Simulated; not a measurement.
# Ge2Ni2Co2, PBEsol +U: a self-consistent calculation at fixed positions

Program: an electronic-structure code (development build), plane waves with its own PAW datasets. The cell is a known structure type with other elements put in, then strained and with its atoms displaced. It was generated, and needn't be a real material.

## Input

Lengths are in Å, energies in eV and positions fractional. Keys for the starting density, mixing and convergence are left out.

```yaml
crystal:
  lattice:
    - [1.893661, 3.483647, 0.019063]
    - [-2.045788, 3.571477, 0.03114]
    - [-0.015266, 0.036639, 4.904532]
  atoms:
    - { symbol: Ge, position: [0.348957, 0.303142, 0.254836] }
    - { symbol: Ge, position: [0.670213, 0.660237, 0.776976] }
    - { symbol: Ni, position: [0.3414, 0.354715, 0.766883] }
    - { symbol: Ni, position: [0.638051, 0.664822, 0.248734] }
    - { symbol: Co, position: [0.914521, 0.008919, 0.053975] }
    - { symbol: Co, position: [0.999323, 0.000337, 0.479917] }
kpoints:
  mp_grid: { grid: [5, 5, 4], shift: [0.5, 0.5, 0.0] }
magnetization:
  spin_polarized: false
scf:
  occupations: { method: fermi_dirac }
  lower_state_search: "off"
hamiltonian:
  pseudopotentials: { kind: paw }
  xc: pbesol
  hubbard:
    projectors: all-electron-ortho-atomic
    sites: [{ species: Co, l: d, u: 2.16, j: 0.6 }]
basis:
  ecutwfc: 420
```

## Result

- Free energy: -30300.6539 eV per cell, -5050.1090 eV per atom (its zero depends on the PAW datasets)
- Energy extrapolated to zero smearing: -30300.5656 eV per cell
- Valence electrons: 98
- k-points at the start of the run: 51
- Spin: not polarised

Electrons near each atom are the smooth valence density's integral over a sphere (radii in Å: Ge 1.40, Ni 1.38, Co 1.39). The spheres may overlap, only waves up to 11 Å⁻¹ are summed, and the values aren't ionic charges.

| Atom | Electrons |
|---|---|
| Ge 1 | 13.71 |
| Ge 2 | 13.41 |
| Ni 3 | 18.17 |
| Ni 4 | 18.32 |
| Co 5 | 17.41 |
| Co 6 | 17.13 |

Eigenvalues of the Hubbard occupation matrices (for one spin):

- Co 5 3d: 0.75 0.79 0.80 0.84 0.86
- Co 6 3d: 0.74 0.76 0.81 0.85 0.86

Long-wave Fourier components of the smooth valence density, as its integral over the cell times exp(-iG·r), in electrons:

| h k l | d, Å | Re | Im |
|---|---|---|---|
| 0 0 1 | 4.904 | 2.75 | -7.18 |
| 1 1 0 | 3.525 | 4.94 | 5.73 |
| 0 1 0 | 3.503 | 1.79 | -0.85 |
| 1 0 0 | 3.375 | -3.18 | 6.50 |
| 1 1 1 | 2.882 | -10.5 | 0.69 |
| 0 1 1 | 2.867 | 2.70 | -8.95 |
| 1 1 -1 | 2.843 | 4.34 | 9.30 |
| 0 1 -1 | 2.834 | -7.26 | 8.80 |
| 1 0 1 | 2.783 | 3.93 | 3.78 |
| 1 0 -1 | 2.777 | -11.2 | 8.97 |
| 0 0 2 | 2.452 | -21.0 | 1.46 |
| 1 2 0 | 2.058 | 53.9 | 5.34 |
| 1 1 2 | 2.027 | 32.8 | -1.27 |
| 0 1 2 | 2.020 | 34.5 | -6.66 |

This state isn't known to be the ground state.
